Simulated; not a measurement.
# S8Sc4Mn2, r2SCAN: a self-consistent calculation at fixed positions

Program: an electronic-structure code (development build), plane waves with its own PAW datasets. The cell is strained, with displaced atoms. It was generated, and needn't be a real material.

## Input

Lengths are in Å, energies in eV and positions fractional. Keys for the starting density, mixing and convergence are left out.

```yaml
crystal:
  lattice:
    - [0.054266, 5.119409, 5.120137]
    - [5.472966, -0.039075, 5.213478]
    - [5.578648, 5.318433, -0.144757]
  atoms:
    - { symbol: S, position: [0.22722, 0.272119, 0.272486] }
    - { symbol: S, position: [0.297106, 0.715846, 0.755451] }
    - { symbol: S, position: [0.244371, 0.275638, 0.723615] }
    - { symbol: S, position: [0.754735, 0.278825, 0.735353] }
    - { symbol: S, position: [0.732089, 0.259104, 0.238123] }
    - { symbol: S, position: [0.750025, 0.755807, 0.710957] }
    - { symbol: S, position: [0.241147, 0.742376, 0.281587] }
    - { symbol: S, position: [0.736631, 0.736654, 0.273031] }
    - { symbol: Sc, position: [0.501484, 0.50134, 0.517971] }
    - { symbol: Sc, position: [0.998356, 0.514365, 0.475273] }
    - { symbol: Sc, position: [0.523893, 0.505087, 0.991212] }
    - { symbol: Sc, position: [0.5137, 0.989162, 0.496222] }
    - { symbol: Mn, position: [0.120388, 0.124154, 0.111444] }
    - { symbol: Mn, position: [0.875255, 0.879049, 0.858528] }
kpoints:
  mp_grid: { grid: [3, 3, 3], shift: [0.0, 0.0, 0.5] }
magnetization:
  spin_polarized: false
scf:
  occupations: { method: cold, width: 0.2357 }
  lower_state_search: "off"
hamiltonian:
  pseudopotentials: { kind: paw }
  xc: r2scan
basis:
  ecutwfc: 500
```

## Result

- Free energy: -23633.9814 eV per cell, -1688.1415 eV per atom (its zero depends on the PAW datasets)
- Energy extrapolated to zero smearing: -23633.9572 eV per cell
- Valence electrons: 122
- k-points at the start of the run: 14
- Spin: not polarised

Electrons near each atom are the smooth valence density's integral over a sphere (radii in Å: S 1.32, Sc 1.40, Mn 1.40). The spheres may overlap, only waves up to 11 Å⁻¹ are summed, and the values aren't ionic charges.

| Atom | Electrons |
|---|---|
| S 1 | 5.38 |
| S 2 | 5.48 |
| S 3 | 5.40 |
| S 4 | 5.46 |
| S 5 | 5.48 |
| S 6 | 5.52 |
| S 7 | 5.43 |
| S 8 | 5.47 |
| Sc 9 | 9.62 |
| Sc 10 | 9.73 |
| Sc 11 | 9.55 |
| Sc 12 | 9.54 |
| Mn 13 | 14.15 |
| Mn 14 | 13.98 |

Long-wave Fourier components of the smooth valence density, as the integral over the cell of the density times exp(-iG·r), in electrons:

| h k l | d, Å | Re | Im |
|---|---|---|---|
| 0 0 1 | 6.319 | -4.06 | 1.64 |
| 0 1 0 | 6.159 | -3.40 | 1.67 |
| 1 1 1 | 6.087 | 3.06 | -0.89 |
| 1 0 0 | 6.007 | -0.02 | 2.78 |
| 0 1 1 | 5.497 | 0.46 | -3.58 |
| 1 1 0 | 5.235 | 0.62 | -1.55 |
| 1 0 1 | 5.233 | -0.01 | -3.01 |
| 1 1 2 | 3.847 | -23.3 | -6.84 |
| 1 0 -1 | 3.807 | 23.1 | 1.82 |
| 0 1 -1 | 3.788 | 23.1 | -3.30 |
| 1 2 1 | 3.775 | -23.3 | -3.45 |
| 1 -1 0 | 3.735 | 23.4 | 2.54 |
| 2 1 1 | 3.620 | -22.7 | -0.14 |
| 0 1 2 | 3.335 | -28.1 | -2.12 |

This state isn't known to be the ground state. Spin polarisation was switched off, and a magnetic state may lie much lower.
